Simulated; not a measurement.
# Sr4Fe2As4, PBE: a self-consistent calculation at fixed positions

Program: an electronic-structure code (development build), plane waves with its own PAW datasets. The cell is disordered. It was generated, and needn't be a real material.

## Input

Lengths are in Å, energies in eV and positions fractional. Keys for the starting density, mixing and convergence are left out.

```yaml
crystal:
  lattice:
    - [7.257444, -1.193105, -0.40509]
    - [0.632542, 6.52488, 0.279307]
    - [-1.033686, -1.217907, 5.783318]
  atoms:
    - { symbol: Sr, position: [0.591793, 0.09718, 0.01173] }
    - { symbol: Sr, position: [0.82219, 0.257586, 0.600519] }
    - { symbol: Sr, position: [0.203689, 0.673187, 0.96912] }
    - { symbol: Sr, position: [0.665696, 0.63841, 0.243901] }
    - { symbol: Fe, position: [0.783426, 0.726687, 0.78718] }
    - { symbol: Fe, position: [0.020536, 0.350339, 0.206609] }
    - { symbol: As, position: [0.320617, 0.159191, 0.331823] }
    - { symbol: As, position: [0.272233, 0.887494, 0.578703] }
    - { symbol: As, position: [0.99571, 0.957023, 0.271403] }
    - { symbol: As, position: [0.403581, 0.531167, 0.572929] }
kpoints:
  mp_grid: { grid: [3, 3, 3], shift: [0.5, 0.0, 0.5] }
magnetization:
  spin_polarized: false
scf:
  occupations: { method: fermi_dirac }
  lower_state_search: "off"
hamiltonian:
  pseudopotentials: { kind: paw }
  xc: pbe
basis:
  ecutwfc: 420
```

## Result

- Free energy: -42558.3792 eV per cell, -4255.8379 eV per atom (its zero depends on the PAW datasets)
- Energy extrapolated to zero smearing: -42558.0972 eV per cell
- Valence electrons: 132
- k-points at the start of the run: 14
- Spin: not polarised

Electrons near each atom are the smooth valence density's integral over a sphere (radii in Å: Sr 1.40, Fe 1.40, As 1.40). The spheres may overlap, only waves up to 11 Å⁻¹ are summed, and the values aren't ionic charges.

| Atom | Electrons |
|---|---|
| Sr 1 | 8.11 |
| Sr 2 | 8.08 |
| Sr 3 | 8.11 |
| Sr 4 | 8.11 |
| Fe 5 | 15.18 |
| Fe 6 | 15.23 |
| As 7 | 14.06 |
| As 8 | 14.02 |
| As 9 | 14.06 |
| As 10 | 13.96 |

Long-wave Fourier components of the smooth valence density, as its integral over the cell times exp(-iG·r), in electrons:

| h k l | d, Å | Re | Im |
|---|---|---|---|
| 1 0 0 | 7.191 | 7.54 | -9.52 |
| 0 1 0 | 6.421 | 3.78 | 7.07 |
| 0 0 1 | 5.778 | -15.3 | -14.6 |
| 1 -1 0 | 5.063 | 11.2 | -3.11 |
| 1 0 -1 | 5.039 | 21.4 | 36.0 |
| 0 1 -1 | 4.782 | 24.9 | 13.1 |
| 1 1 0 | 4.556 | 0.37 | -11.3 |
| 1 1 -1 | 4.162 | -9.46 | 5.58 |
| 1 0 1 | 4.110 | -1.42 | 0.45 |
| 0 1 1 | 3.932 | -28.3 | -6.52 |
| 1 -1 1 | 3.824 | -8.63 | -3.40 |
| 1 -1 -1 | 3.792 | -11.3 | 14.1 |
| 2 0 0 | 3.596 | -10.7 | 16.4 |
| 2 0 -1 | 3.381 | 21.0 | 3.84 |

This state isn't known to be the ground state.
